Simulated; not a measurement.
# Sb3CuHf2, PBE: a self-consistent calculation at fixed positions

Program: an electronic-structure code (development build), plane waves with its own PAW datasets. The cell matches entry 1526691 of the Crystallography Open Database, at 0.973 times its volume per atom.

## Input

Lengths are in Å, energies in eV and positions fractional. Keys for the starting density, mixing and convergence are left out.

```yaml
crystal:
  lattice:
    - [3.886337, 0.0, 0.0]
    - [0.0, 3.886337, 0.0]
    - [0.0, 0.0, 8.517416]
  atoms:
    - { symbol: Sb, position: [0.5, 0.5, 0.0] }
    - { symbol: Cu, position: [0.0, 0.0, 0.0] }
    - { symbol: Hf, position: [0.0, 0.5, 0.734] }
    - { symbol: Hf, position: [0.5, 0.0, 0.266] }
    - { symbol: Sb, position: [0.0, 0.5, 0.382] }
    - { symbol: Sb, position: [0.5, 0.0, 0.618] }
kpoints:
  mp_grid: { grid: [5, 5, 2], shift: [0.5, 0.5, 0.0] }
magnetization:
  spin_polarized: false
scf:
  occupations: { method: fermi_dirac }
  lower_state_search: "off"
hamiltonian:
  pseudopotentials: { kind: paw }
  xc: pbe
basis:
  ecutwfc: 420
```

## Result

- Free energy: -57523.4423 eV per cell, -9587.2404 eV per atom (its zero depends on the PAW datasets)
- Energy extrapolated to zero smearing: -57523.3845 eV per cell
- Valence electrons: 116
- k-points at the start of the run: 12
- Spin: not polarised

Electrons near each atom are the smooth valence density's integral over a sphere (radii in Å: Sb 1.40, Cu 1.40, Hf 1.40). The spheres may overlap, only waves up to 11 Å⁻¹ are summed, and the values aren't ionic charges.

| Atom | Electrons |
|---|---|
| Sb 1 | 13.26 |
| Cu 2 | 18.56 |
| Hf 3 | 23.97 |
| Hf 4 | 23.97 |
| Sb 5 | 13.30 |
| Sb 6 | 13.30 |

Long-wave Fourier components of the smooth valence density, as its integral over the cell times exp(-iG·r), in electrons:

| h k l | d, Å | Re | Im |
|---|---|---|---|
| 0 0 1 | 8.517 | 6.78 | 0.00 |
| 0 0 2 | 4.259 | -11.2 | 0.00 |
| 0 1 0 | 3.886 | 5.35 | 0.00 |
| 1 0 0 | 3.886 | 5.35 | 0.00 |
| 0 1 1 | 3.536 | 5.50 | -24.4 |
| 0 1 -1 | 3.536 | 5.50 | 24.4 |
| 1 0 1 | 3.536 | 5.50 | 24.4 |
| 1 0 -1 | 3.536 | 5.50 | -24.4 |
| 0 1 2 | 2.871 | 5.72 | -10.3 |
| 0 1 -2 | 2.871 | 5.72 | 10.3 |
| 1 0 2 | 2.871 | 5.72 | 10.3 |
| 1 0 -2 | 2.871 | 5.72 | -10.3 |
| 0 0 3 | 2.839 | 42.9 | 0.00 |
| 1 1 0 | 2.748 | -26.8 | 0.00 |

This state isn't known to be the ground state.
